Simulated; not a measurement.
# Pt4Zn2, PBE: a self-consistent calculation at fixed positions

Program: an electronic-structure code (development build), plane waves with its own PAW datasets. The cell is a known structure type with other elements put in, then strained and with its atoms displaced. It was generated, and needn't be a real material.

## Input

Lengths are in Å, energies in eV and positions fractional. Keys for the starting density, mixing and convergence are left out.

```yaml
crystal:
  lattice:
    - [0.104174, 3.46433, 3.552625]
    - [3.571104, -0.033821, 3.69062]
    - [3.501277, 3.532499, 0.036006]
  atoms:
    - { symbol: Pt, position: [0.704993, 0.631972, 0.57882] }
    - { symbol: Pt, position: [0.123704, 0.579455, 0.692397] }
    - { symbol: Pt, position: [0.609199, 0.627659, 0.123619] }
    - { symbol: Pt, position: [0.625344, 0.11683, 0.703561] }
    - { symbol: Zn, position: [0.980547, 0.024703, 0.006916] }
    - { symbol: Zn, position: [0.21276, 0.272819, 0.334628] }
kpoints:
  mp_grid: { grid: [5, 4, 5], shift: [0.5, 0.0, 0.5] }
magnetization:
  spin_polarized: false
scf:
  occupations: { method: fermi_dirac }
  lower_state_search: "off"
hamiltonian:
  pseudopotentials: { kind: paw }
  xc: pbe
basis:
  ecutwfc: 420
```

## Result

- Free energy: -56727.2392 eV per cell, -9454.5399 eV per atom (its zero depends on the PAW datasets)
- Energy extrapolated to zero smearing: -56727.1747 eV per cell
- Valence electrons: 96
- k-points at the start of the run: 51
- Spin: not polarised

Electrons near each atom are the smooth valence density's integral over a sphere (radii in Å: Pt 1.40, Zn 1.40). The spheres may overlap, only waves up to 11 Å⁻¹ are summed, and the values aren't ionic charges.

| Atom | Electrons |
|---|---|
| Pt 1 | 17.65 |
| Pt 2 | 17.81 |
| Pt 3 | 17.61 |
| Pt 4 | 17.53 |
| Zn 5 | 11.27 |
| Zn 6 | 11.44 |

Long-wave Fourier components of the smooth valence density, as its integral over the cell times exp(-iG·r), in electrons:

| h k l | d, Å | Re | Im |
|---|---|---|---|
| 0 1 0 | 4.170 | -12.4 | 6.15 |
| 1 1 1 | 4.120 | -6.70 | -8.37 |
| 0 0 1 | 4.064 | -6.16 | 13.7 |
| 1 0 0 | 3.961 | -2.17 | 13.2 |
| 1 1 0 | 3.599 | -9.71 | 0.18 |
| 1 0 1 | 3.514 | -4.49 | 4.02 |
| 0 1 1 | 3.481 | 8.51 | 3.20 |
| 1 2 1 | 2.566 | 14.7 | 2.38 |
| 0 1 -1 | 2.552 | 13.2 | 0.48 |
| 1 1 2 | 2.486 | 6.72 | -20.1 |
| 2 1 1 | 2.479 | 16.2 | 3.84 |
| 1 -1 0 | 2.460 | 13.3 | 4.82 |
| 1 0 -1 | 2.443 | 9.72 | -0.11 |
| 1 2 0 | 2.205 | 22.6 | 11.1 |

This state isn't known to be the ground state.
